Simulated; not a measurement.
# S8Rh4, r2SCAN: a self-consistent calculation at fixed positions

Program: an electronic-structure code (development build), plane waves with its own PAW datasets. The cell is strained, with displaced atoms. It was generated, and needn't be a real material.

## Input

Lengths are in Å, energies in eV and positions fractional. Keys for the starting density, mixing and convergence are left out.

```yaml
crystal:
  lattice:
    - [5.60704, 0.005946, -0.003349]
    - [0.005946, 5.617558, -0.00587]
    - [-0.003349, -0.00587, 5.592501]
  atoms:
    - { symbol: S, position: [0.381539, 0.324671, 0.358135] }
    - { symbol: S, position: [0.098861, 0.590175, 0.88348] }
    - { symbol: S, position: [0.866802, 0.114654, 0.648646] }
    - { symbol: S, position: [0.619206, 0.896993, 0.117257] }
    - { symbol: S, position: [0.637399, 0.57128, 0.629291] }
    - { symbol: S, position: [0.906888, 0.356677, 0.116777] }
    - { symbol: S, position: [0.118916, 0.868916, 0.387977] }
    - { symbol: S, position: [0.353201, 0.124996, 0.862227] }
    - { symbol: Rh, position: [0.944196, 0.008118, 0.036413] }
    - { symbol: Rh, position: [0.482974, 0.972917, 0.507909] }
    - { symbol: Rh, position: [0.48157, 0.516466, 0.989024] }
    - { symbol: Rh, position: [0.016974, 0.477662, 0.494619] }
kpoints:
  mp_grid: { grid: [3, 3, 3], shift: [0.0, 0.5, 0.5] }
magnetization:
  spin_polarized: false
scf:
  occupations: { method: gaussian, width: 0.0408 }
  lower_state_search: "off"
hamiltonian:
  pseudopotentials: { kind: paw }
  xc: r2scan
basis:
  ecutwfc: 500
```

## Result

- Free energy: -32909.8820 eV per cell, -2742.4902 eV per atom (its zero depends on the PAW datasets)
- Energy extrapolated to zero smearing: -32909.8781 eV per cell
- Valence electrons: 116
- k-points at the start of the run: 14
- Spin: not polarised

Electrons near each atom are the smooth valence density's integral over a sphere (radii in Å: S 1.32, Rh 1.40). The spheres may overlap, only waves up to 11 Å⁻¹ are summed, and the values aren't ionic charges.

| Atom | Electrons |
|---|---|
| S 1 | 5.59 |
| S 2 | 5.64 |
| S 3 | 5.52 |
| S 4 | 5.95 |
| S 5 | 5.56 |
| S 6 | 5.98 |
| S 7 | 5.62 |
| S 8 | 5.47 |
| Rh 9 | 17.27 |
| Rh 10 | 16.79 |
| Rh 11 | 16.64 |
| Rh 12 | 16.75 |

Long-wave Fourier components of the smooth valence density, as its integral over the cell times exp(-iG·r), in electrons:

| h k l | d, Å | Re | Im |
|---|---|---|---|
| 0 1 0 | 5.617 | 0.52 | -2.23 |
| 1 0 0 | 5.607 | 0.64 | 0.18 |
| 0 0 1 | 5.593 | 0.48 | -1.17 |
| 1 1 0 | 3.973 | -1.74 | 0.32 |
| 0 1 -1 | 3.967 | -0.36 | 3.71 |
| 1 -1 0 | 3.964 | -1.27 | 10.3 |
| 1 0 -1 | 3.962 | -0.18 | 9.39 |
| 0 1 1 | 3.959 | -0.71 | -3.82 |
| 1 0 1 | 3.957 | -0.16 | 1.30 |
| 1 1 -1 | 3.242 | 33.5 | 7.55 |
| 1 1 1 | 3.235 | 37.0 | 5.46 |
| 1 -1 1 | 3.235 | 37.0 | 4.92 |
| 1 -1 -1 | 3.233 | 34.3 | 7.63 |
| 0 2 0 | 2.809 | 40.3 | 3.12 |

This state isn't known to be the ground state.
